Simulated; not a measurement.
# K2H8B2, a composed functional: a self-consistent calculation at fixed positions

Program: an electronic-structure code (development build), plane waves with its own PAW datasets. The cell is a crystal's, with a point defect. It was generated, and needn't be a real material.

## Input

Lengths are in Å, energies in eV and positions fractional. Keys for the starting density, mixing and convergence are left out.

```yaml
crystal:
  lattice:
    - [4.773772, -0.061019, -0.057269]
    - [-0.061019, 4.70852, -0.014691]
    - [-0.080344, -0.02061, 6.566778]
  atoms:
    - { symbol: K, position: [0.763135, 0.221844, 0.240415] }
    - { symbol: K, position: [0.235176, 0.750511, 0.760092] }
    - { symbol: H, position: [0.228712, 0.527616, 0.144641] }
    - { symbol: H, position: [0.970372, 0.259989, 0.650719] }
    - { symbol: H, position: [0.254242, 0.949774, 0.151434] }
    - { symbol: B, position: [0.529768, 0.247105, 0.657522] }
    - { symbol: H, position: [0.746152, 0.445092, 0.836279] }
    - { symbol: H, position: [0.463811, 0.75017, 0.332936] }
    - { symbol: H, position: [0.721761, 0.048808, 0.862755] }
    - { symbol: H, position: [0.044082, 0.704886, 0.358556] }
    - { symbol: B, position: [0.722688, 0.265599, 0.755319] }
    - { symbol: H, position: [0.258747, 0.769262, 0.240497] }
kpoints:
  mp_grid: { grid: [4, 4, 3], shift: [0.0, 0.0, 0.5] }
magnetization:
  spin_polarized: false
scf:
  occupations: { method: fermi_dirac }
  lower_state_search: "off"
hamiltonian:
  pseudopotentials: { kind: paw }
  xc: { exchange: r2scan, correlation: pbesol }
basis:
  ecutwfc: 500
```

## Result

- Free energy: -3520.2222 eV per cell, -293.3518 eV per atom (its zero depends on the PAW datasets)
- Energy extrapolated to zero smearing: -3520.1690 eV per cell
- Valence electrons: 32
- k-points at the start of the run: 26
- Spin: not polarised

Electrons near each atom are the smooth valence density's integral over a sphere (radii in Å: K 1.40, H 0.66, B 1.15). The spheres may overlap, only waves up to 11 Å⁻¹ are summed, and the values aren't ionic charges.

| Atom | Electrons |
|---|---|
| K 1 | 7.85 |
| K 2 | 7.86 |
| H 3 | 0.56 |
| H 4 | 0.61 |
| H 5 | 0.64 |
| B 6 | 3.32 |
| H 7 | 0.93 |
| H 8 | 0.56 |
| H 9 | 0.71 |
| H 10 | 0.55 |
| B 11 | 4.52 |
| H 12 | 0.63 |

Long-wave Fourier components of the smooth valence density, as its integral over the cell times exp(-iG·r), in electrons:

| h k l | d, Å | Re | Im |
|---|---|---|---|
| 0 0 1 | 6.565 | 0.16 | 2.87 |
| 1 0 0 | 4.771 | -0.61 | 1.39 |
| 0 1 0 | 4.707 | 0.76 | -3.01 |
| 1 0 -1 | 3.905 | -5.71 | 1.16 |
| 0 1 -1 | 3.838 | 5.29 | 1.68 |
| 1 0 1 | 3.816 | 6.61 | -1.43 |
| 0 1 1 | 3.813 | -4.78 | -0.82 |
| 1 -1 0 | 3.395 | -15.4 | -0.62 |
| 1 1 0 | 3.308 | 14.2 | 1.97 |
| 0 0 2 | 3.283 | -15.4 | -0.77 |
| 1 -1 -1 | 3.031 | -3.90 | 1.74 |
| 1 -1 1 | 3.001 | 2.17 | -0.63 |
| 1 1 -1 | 2.981 | 1.70 | -1.72 |
| 1 1 1 | 2.929 | 0.12 | 1.10 |

This state isn't known to be the ground state.
